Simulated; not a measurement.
# TmCu5, PBE: a self-consistent calculation at fixed positions

Program: an electronic-structure code (development build), plane waves with its own PAW datasets. The cell is a known structure type with other elements put in, at an estimated volume. It was generated, and needn't be a real material.

## Input

Lengths are in Å, energies in eV and positions fractional. Keys for the starting density, mixing and convergence are left out.

```yaml
crystal:
  lattice:
    - [0.0, 3.451819, 3.451819]
    - [3.451819, 0.0, 3.451819]
    - [3.451819, 3.451819, 0.0]
  atoms:
    - { symbol: Tm, position: [0.0, 0.0, 0.0] }
    - { symbol: Cu, position: [0.625, 0.625, 0.625] }
    - { symbol: Cu, position: [0.125, 0.625, 0.625] }
    - { symbol: Cu, position: [0.625, 0.625, 0.125] }
    - { symbol: Cu, position: [0.625, 0.125, 0.625] }
    - { symbol: Cu, position: [0.25, 0.25, 0.25] }
kpoints:
  mp_grid: { grid: [5, 5, 5], shift: [0.0, 0.0, 0.0] }
magnetization:
  spin_polarized: false
scf:
  occupations: { method: fermi_dirac }
  lower_state_search: "off"
hamiltonian:
  pseudopotentials: { kind: paw }
  xc: pbe
basis:
  ecutwfc: 420
```

## Result

- Free energy: -46037.9243 eV per cell, -7672.9874 eV per atom (its zero depends on the PAW datasets)
- Energy extrapolated to zero smearing: -46037.7208 eV per cell
- Valence electrons: 118
- k-points at the start of the run: 10
- Spin: not polarised

Electrons near each atom are the smooth valence density's integral over a sphere (radii in Å: Tm 1.40, Cu 1.40). The spheres may overlap, only waves up to 11 Å⁻¹ are summed, and the values aren't ionic charges.

| Atom | Electrons |
|---|---|
| Tm 1 | 20.96 |
| Cu 2 | 18.91 |
| Cu 3 | 18.91 |
| Cu 4 | 18.91 |
| Cu 5 | 18.91 |
| Cu 6 | 18.32 |

Long-wave Fourier components of the smooth valence density, as its integral over the cell times exp(-iG·r), in electrons:

| h k l | d, Å | Re | Im |
|---|---|---|---|
| 0 1 0 | 3.986 | -4.76 | 6.70 |
| 1 0 0 | 3.986 | -4.76 | 6.70 |
| 1 1 1 | 3.986 | -4.76 | -6.70 |
| 0 0 1 | 3.986 | -4.76 | 6.70 |
| 0 1 1 | 3.452 | 1.54 | 0.00 |
| 1 0 1 | 3.452 | 1.54 | 0.00 |
| 1 1 0 | 3.452 | 1.54 | 0.00 |
| 1 1 2 | 2.441 | 26.8 | 0.00 |
| 1 2 1 | 2.441 | 26.8 | 0.00 |
| 1 -1 0 | 2.441 | 26.8 | 0.00 |
| 2 1 1 | 2.441 | 26.8 | 0.00 |
| 0 1 -1 | 2.441 | 26.8 | 0.00 |
| 1 0 -1 | 2.441 | 26.8 | 0.00 |
| 0 2 1 | 2.082 | 28.6 | 28.2 |

This state isn't known to be the ground state.
